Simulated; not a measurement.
# Ni2LiSn, r2SCAN: a self-consistent calculation at fixed positions

Program: an electronic-structure code (development build), plane waves with its own PAW datasets. The cell is a slab in vacuum. It was generated, and needn't be a real material.

## Input

Lengths are in Å, energies in eV and positions fractional. Keys for the starting density, mixing and convergence are left out.

```yaml
crystal:
  lattice:
    - [4.072119, 0.0, 0.0]
    - [2.056287, 3.553909, 0.0]
    - [0.0, 0.0, 19.53924922]
  atoms:
    - { symbol: Ni, position: [0.534533, 0.521539, 0.56497817], spin: 2.0 }
    - { symbol: Ni, position: [0.840959, 0.860869, 0.47686916], spin: 2.0 }
    - { symbol: Li, position: [0.554403, 0.540855, 0.43502183] }
    - { symbol: Sn, position: [0.220157, 0.207072, 0.51964202] }
kpoints:
  mp_grid: { grid: [5, 5, 1], shift: [0.0, 0.0, 0.0] }
magnetization:
  spin_polarized: true
scf:
  occupations: { method: fermi_dirac, width: 0.1334 }
hamiltonian:
  pseudopotentials: { kind: paw }
  xc: r2scan
efield:
  axis: 3
  dipole_correction: true
basis:
  ecutwfc: 500
```

## Result

- Free energy: -17932.1265 eV per cell, -4483.0316 eV per atom (its zero depends on the PAW datasets)
- Energy extrapolated to zero smearing: -17932.0325 eV per cell
- Valence electrons: 53
- k-points at the start of the run: 13
- Spin: collinear
- Total spin moment of the cell: about 0.0 μB

Electrons near each atom are the smooth valence density's integral over a sphere (radii in Å: Ni 1.38, Li 1.40, Sn 1.40). The spheres may overlap, only waves up to 11 Å⁻¹ are summed, and the values aren't ionic charges. The spin moments are the program's own, from other spheres that don't overlap.

| Atom | Electrons | Spin moment, μB |
|---|---|---|
| Ni 1 | 17.45 | 0.01 |
| Ni 2 | 17.68 | 0.00 |
| Li 3 | 2.85 | 0.00 |
| Sn 4 | 12.58 | 0.00 |

Long-wave Fourier components of the smooth valence density, as its integral over the cell times exp(-iG·r), in electrons:

| h k l | d, Å | Re | Im |
|---|---|---|---|
| 0 0 1 | 19.539 | -50.5 | 5.05 |
| 0 0 2 | 9.770 | 43.4 | -8.90 |
| 0 0 3 | 6.513 | -33.4 | 10.7 |
| 0 0 4 | 4.885 | 22.2 | -10.1 |
| 0 0 5 | 3.908 | -11.7 | 7.25 |
| 0 1 0 | 3.554 | -4.47 | 4.76 |
| 1 1 0 | 3.542 | 2.54 | 3.77 |
| 1 0 0 | 3.525 | -6.45 | 7.04 |
| 0 1 1 | 3.497 | 5.40 | -10.5 |
| 0 1 -1 | 3.497 | 1.15 | 1.48 |
| 1 1 1 | 3.485 | 2.58 | 0.26 |
| 1 1 -1 | 3.485 | -5.51 | -8.53 |
| 1 0 1 | 3.469 | 7.13 | -12.5 |
| 1 0 -1 | 3.469 | 3.35 | -0.89 |

This state isn't known to be the ground state.
